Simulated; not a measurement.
# Tl2Se4Rh2, LC-ωPBE: a self-consistent calculation at fixed positions

Program: an electronic-structure code (development build), plane waves with its own PAW datasets. The cell is a known structure type with other elements put in, at an estimated volume. It was generated, and needn't be a real material.

## Input

Lengths are in Å, energies in eV and positions fractional. Keys for the starting density, mixing and convergence are left out.

```yaml
crystal:
  lattice:
    - [0.0, 0.0, 6.291572]
    - [4.044014, -4.044014, 3.145786]
    - [4.044014, 4.044014, -3.145786]
  atoms:
    - { symbol: Tl, position: [0.25, 0.0, 0.0] }
    - { symbol: Tl, position: [0.75, 0.0, 0.0] }
    - { symbol: Se, position: [0.6667, 0.5, 0.8334] }
    - { symbol: Se, position: [0.1667, 0.1666, 0.5] }
    - { symbol: Se, position: [0.3333, 0.5, 0.1666] }
    - { symbol: Se, position: [0.8333, 0.8334, 0.5] }
    - { symbol: Rh, position: [0.75, 0.5, 0.5] }
    - { symbol: Rh, position: [0.25, 0.5, 0.5] }
kpoints:
  mp_grid: { grid: [2, 2, 2], shift: [0, 0, 0] }
magnetization:
  spin_polarized: false
scf:
  occupations: { method: fermi_dirac }
hamiltonian:
  pseudopotentials: { kind: paw }
  xc: lc_wpbe
basis:
  ecutwfc: 420
```

## Result

The hybrid ran on the mesh above. Its free energy and density were then corrected to a 4×3×3 mesh, by adding the change that a PBE run showed between the two meshes.

- Free energy: -57544.1082 eV per cell, -7193.0135 eV per atom (its zero depends on the PAW datasets)
- Valence electrons: 124
- k-points at the start of the run: 4
- Spin: not polarised

Electrons near each atom are the smooth valence density's integral over a sphere (radii in Å: Tl 1.40, Se 1.40, Rh 1.40). The spheres may overlap, only waves up to 11 Å⁻¹ are summed, and the values aren't ionic charges.

| Atom | Electrons |
|---|---|
| Tl 1 | 11.10 |
| Tl 2 | 11.10 |
| Se 3 | 14.98 |
| Se 4 | 14.98 |
| Se 5 | 14.98 |
| Se 6 | 14.98 |
| Rh 7 | 16.21 |
| Rh 8 | 16.21 |

Long-wave Fourier components of the smooth valence density, as its integral over the cell times exp(-iG·r), in electrons:

| h k l | d, Å | Re | Im |
|---|---|---|---|
| 0 0 1 | 5.719 | -22.5 | 0.00 |
| 0 1 0 | 5.719 | -22.5 | 0.00 |
| 0 1 1 | 4.044 | 18.2 | 0.00 |
| 0 1 -1 | 4.044 | 18.2 | 0.00 |
| 2 1 -1 | 3.146 | 8.07 | 0.00 |
| 1 0 1 | 3.136 | -33.5 | 0.00 |
| 1 0 -2 | 3.136 | 33.5 | 0.00 |
| 1 1 1 | 3.136 | 33.5 | 0.00 |
| 1 1 -2 | 3.136 | -33.5 | 0.00 |
| 1 2 0 | 3.136 | -33.5 | 0.00 |
| 1 2 -1 | 3.136 | 33.5 | 0.00 |
| 1 -1 0 | 3.136 | 33.5 | 0.00 |
| 1 -1 -1 | 3.136 | -33.5 | 0.00 |
| 0 0 2 | 2.860 | 43.8 | 0.00 |

This state isn't known to be the ground state.
